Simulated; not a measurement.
# In2Si2Te6, a composed functional: a self-consistent calculation at fixed positions

Program: an electronic-structure code (development build), plane waves with its own PAW datasets. The cell is a slab in vacuum. It was generated, and needn't be a real material.

## Input

Lengths are in Å, energies in eV and positions fractional. Keys for the starting density, mixing and convergence are left out.

```yaml
crystal:
  lattice:
    - [6.921322, 0.0, 0.0]
    - [0.078669, -6.934977, 0.0]
    - [0.0, 0.0, 27.2697989]
  atoms:
    - { symbol: In, position: [0.42791, 0.498569, 0.31265222] }
    - { symbol: In, position: [0.994514, 0.486926, 0.53849564] }
    - { symbol: Si, position: [0.476817, 0.326082, 0.4625457] }
    - { symbol: Si, position: [0.040467, 0.331848, 0.68829987] }
    - { symbol: Te, position: [0.267836, 0.23587, 0.38732585] }
    - { symbol: Te, position: [0.857563, 0.223481, 0.61097368] }
    - { symbol: Te, position: [0.822995, 0.235409, 0.46195523] }
    - { symbol: Te, position: [0.378814, 0.229559, 0.68715706] }
    - { symbol: Te, position: [0.759128, 0.233768, 0.31170014] }
    - { symbol: Te, position: [0.320593, 0.235085, 0.53938517] }
kpoints:
  mp_grid: { grid: [3, 3, 1], shift: [0.0, 0.0, 0.0] }
magnetization:
  spin_polarized: false
scf:
  occupations: { method: fermi_dirac, width: 0.0607 }
  lower_state_search: "off"
hamiltonian:
  pseudopotentials: { kind: paw }
  xc: { exchange: { rpbe: 0.88, slater: 0.12 }, correlation: lda }
efield:
  axis: 3
  dipole_correction: true
  amplitude: 0.122
basis:
  ecutwfc: 420
```

## Result

- Free energy: -54699.5380 eV per cell, -5469.9538 eV per atom (its zero depends on the PAW datasets)
- Energy extrapolated to zero smearing: -54699.4364 eV per cell
- Valence electrons: 130
- k-points at the start of the run: 5
- Spin: not polarised

Electrons near each atom are the smooth valence density's integral over a sphere (radii in Å: In 1.40, Si 1.40, Te 1.40). The spheres may overlap, only waves up to 11 Å⁻¹ are summed, and the values aren't ionic charges.

| Atom | Electrons |
|---|---|
| In 1 | 11.31 |
| In 2 | 11.39 |
| Si 3 | 3.26 |
| Si 4 | 3.01 |
| Te 5 | 14.03 |
| Te 6 | 14.08 |
| Te 7 | 14.08 |
| Te 8 | 14.04 |
| Te 9 | 13.96 |
| Te 10 | 14.14 |

Long-wave Fourier components of the smooth valence density, as the integral over the cell of the density times exp(-iG·r), in electrons:

| h k l | d, Å | Re | Im |
|---|---|---|---|
| 0 0 1 | 27.270 | -89.8 | -6.19 |
| 0 0 2 | 13.635 | 13.3 | 1.82 |
| 0 0 3 | 9.090 | 23.3 | 9.86 |
| 0 1 0 | 6.935 | -16.1 | -91.3 |
| 1 0 0 | 6.921 | -0.91 | -4.43 |
| 0 0 4 | 6.817 | -2.41 | -16.2 |
| 0 1 1 | 6.721 | 12.4 | 71.6 |
| 0 1 -1 | 6.721 | 8.96 | 56.2 |
| 1 0 1 | 6.708 | 0.64 | 11.9 |
| 1 0 -1 | 6.708 | -15.5 | -6.08 |
| 0 1 2 | 6.181 | -2.60 | -14.3 |
| 0 1 -2 | 6.181 | -0.49 | -6.97 |
| 1 0 2 | 6.171 | 19.6 | -11.6 |
| 1 0 -2 | 6.171 | 21.0 | 12.6 |

This state isn't known to be the ground state.
